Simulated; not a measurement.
# PtRb2Cl6, r2SCAN: a self-consistent calculation at fixed positions

Program: an electronic-structure code (development build), plane waves with its own PAW datasets. The cell is strained, with displaced atoms. It was generated, and needn't be a real material.

## Input

Lengths are in Å, energies in eV and positions fractional. Keys for the starting density, mixing and convergence are left out.

```yaml
crystal:
  lattice:
    - [-0.01852, 4.955762, 4.92525]
    - [4.900179, 0.022442, 4.884288]
    - [4.975034, 4.989656, -0.052413]
  atoms:
    - { symbol: Pt, position: [0.009696, 0.004269, 0.00708] }
    - { symbol: Rb, position: [0.241712, 0.261332, 0.261675] }
    - { symbol: Rb, position: [0.707595, 0.744418, 0.735705] }
    - { symbol: Cl, position: [0.747438, 0.262078, 0.214918] }
    - { symbol: Cl, position: [0.221104, 0.778017, 0.215778] }
    - { symbol: Cl, position: [0.232652, 0.779354, 0.720202] }
    - { symbol: Cl, position: [0.732152, 0.249237, 0.797174] }
    - { symbol: Cl, position: [0.246188, 0.250487, 0.71509] }
    - { symbol: Cl, position: [0.775695, 0.770996, 0.232431] }
kpoints:
  mp_grid: { grid: [3, 3, 3], shift: [0.5, 0.0, 0.5] }
magnetization:
  spin_polarized: false
scf:
  occupations: { method: fermi_dirac }
  lower_state_search: "off"
hamiltonian:
  pseudopotentials: { kind: paw }
  xc: r2scan
total_charge: -1
basis:
  ecutwfc: 500
```

## Result

- Free energy: -25600.9325 eV per cell, -2844.5481 eV per atom (its zero depends on the PAW datasets)
- Energy extrapolated to zero smearing: -25600.8848 eV per cell
- Valence electrons: 79
- k-points at the start of the run: 14
- Spin: not polarised

Electrons near each atom are the smooth valence density's integral over a sphere (radii in Å: Pt 1.40, Rb 1.40, Cl 1.28). The spheres may overlap, only waves up to 11 Å⁻¹ are summed, and the values aren't ionic charges.

| Atom | Electrons |
|---|---|
| Pt 1 | 17.37 |
| Rb 2 | 7.48 |
| Rb 3 | 7.48 |
| Cl 4 | 6.33 |
| Cl 5 | 6.53 |
| Cl 6 | 6.25 |
| Cl 7 | 6.28 |
| Cl 8 | 6.28 |
| Cl 9 | 6.32 |

Long-wave Fourier components of the smooth valence density, as its integral over the cell times exp(-iG·r), in electrons:

| h k l | d, Å | Re | Im |
|---|---|---|---|
| 0 0 1 | 5.774 | 16.7 | -0.77 |
| 1 0 0 | 5.721 | 15.8 | -1.15 |
| 1 1 1 | 5.692 | 23.5 | -1.29 |
| 0 1 0 | 5.658 | 16.9 | -0.65 |
| 1 0 1 | 4.961 | 13.1 | -0.82 |
| 0 1 1 | 4.946 | 12.4 | -2.03 |
| 1 1 0 | 4.930 | 13.1 | -1.68 |
| 1 0 -1 | 3.525 | 13.3 | 6.06 |
| 1 1 2 | 3.523 | 13.6 | -1.84 |
| 0 1 -1 | 3.501 | 13.8 | -0.48 |
| 2 1 1 | 3.493 | 12.8 | 1.08 |
| 1 -1 0 | 3.483 | 13.7 | -2.30 |
| 1 2 1 | 3.459 | 12.9 | -0.96 |
| 0 1 2 | 3.008 | 13.6 | -2.22 |

This state isn't known to be the ground state.
